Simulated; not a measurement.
# Ge4Ir4Ce4, PBE: a self-consistent calculation at fixed positions

Program: an electronic-structure code (development build), plane waves with its own PAW datasets. The cell is strained, with displaced atoms. It was generated, and needn't be a real material.

## Input

Lengths are in Å, energies in eV and positions fractional. Keys for the starting density, mixing and convergence are left out.

```yaml
crystal:
  lattice:
    - [7.025947, -0.064989, 0.059928]
    - [-0.040197, 4.410649, -0.030757]
    - [0.064173, -0.053249, 7.45198]
  atoms:
    - { symbol: Ge, position: [0.303184, 0.20809, 0.460336] }
    - { symbol: Ge, position: [0.16848, 0.745627, 0.913128] }
    - { symbol: Ge, position: [0.810523, 0.237082, 0.100005] }
    - { symbol: Ge, position: [0.707607, 0.761646, 0.572948] }
    - { symbol: Ir, position: [0.691166, 0.226771, 0.408557] }
    - { symbol: Ir, position: [0.779735, 0.733698, 0.900439] }
    - { symbol: Ir, position: [0.221712, 0.214702, 0.05779] }
    - { symbol: Ir, position: [0.292936, 0.783203, 0.624804] }
    - { symbol: Ce, position: [0.986891, 0.20165, 0.710326] }
    - { symbol: Ce, position: [0.51985, 0.784831, 0.191121] }
    - { symbol: Ce, position: [0.506318, 0.223417, 0.775881] }
    - { symbol: Ce, position: [0.000772, 0.791791, 0.324429] }
kpoints:
  mp_grid: { grid: [3, 4, 3], shift: [0.5, 0.5, 0.5] }
magnetization:
  spin_polarized: false
scf:
  occupations: { method: fermi_dirac }
  lower_state_search: "off"
hamiltonian:
  pseudopotentials: { kind: paw }
  xc: pbe
basis:
  ecutwfc: 420
```

## Result

- Free energy: -91230.8811 eV per cell, -7602.5734 eV per atom (its zero depends on the PAW datasets)
- Energy extrapolated to zero smearing: -91230.6220 eV per cell
- Valence electrons: 172
- k-points at the start of the run: 18
- Spin: not polarised

Electrons near each atom are the smooth valence density's integral over a sphere (radii in Å: Ge 1.40, Ir 1.40, Ce 1.40). The spheres may overlap, only waves up to 11 Å⁻¹ are summed, and the values aren't ionic charges.

| Atom | Electrons |
|---|---|
| Ge 1 | 13.43 |
| Ge 2 | 13.53 |
| Ge 3 | 13.24 |
| Ge 4 | 13.47 |
| Ir 5 | 16.22 |
| Ir 6 | 16.13 |
| Ir 7 | 16.05 |
| Ir 8 | 16.33 |
| Ce 9 | 9.54 |
| Ce 10 | 9.50 |
| Ce 11 | 9.60 |
| Ce 12 | 9.46 |

Long-wave Fourier components of the smooth valence density, as its integral over the cell times exp(-iG·r), in electrons:

| h k l | d, Å | Re | Im |
|---|---|---|---|
| 0 0 1 | 7.451 | -1.33 | 9.10 |
| 1 0 0 | 7.024 | -0.54 | 2.88 |
| 1 0 1 | 5.155 | 24.3 | -1.34 |
| 1 0 -1 | 5.068 | 8.76 | -3.06 |
| 0 1 0 | 4.410 | 17.9 | 0.39 |
| 0 1 -1 | 3.818 | 16.7 | 3.07 |
| 0 1 1 | 3.772 | -27.4 | -0.43 |
| 1 -1 0 | 3.766 | 0.93 | -8.53 |
| 0 0 2 | 3.725 | 22.2 | -1.92 |
| 1 1 0 | 3.705 | -2.69 | -1.64 |
| 2 0 0 | 3.512 | -47.2 | -3.21 |
| 1 -1 1 | 3.390 | 5.03 | 5.45 |
| 1 -1 -1 | 3.333 | -0.45 | 0.32 |
| 1 1 -1 | 3.321 | -1.22 | -0.66 |

This state isn't known to be the ground state.
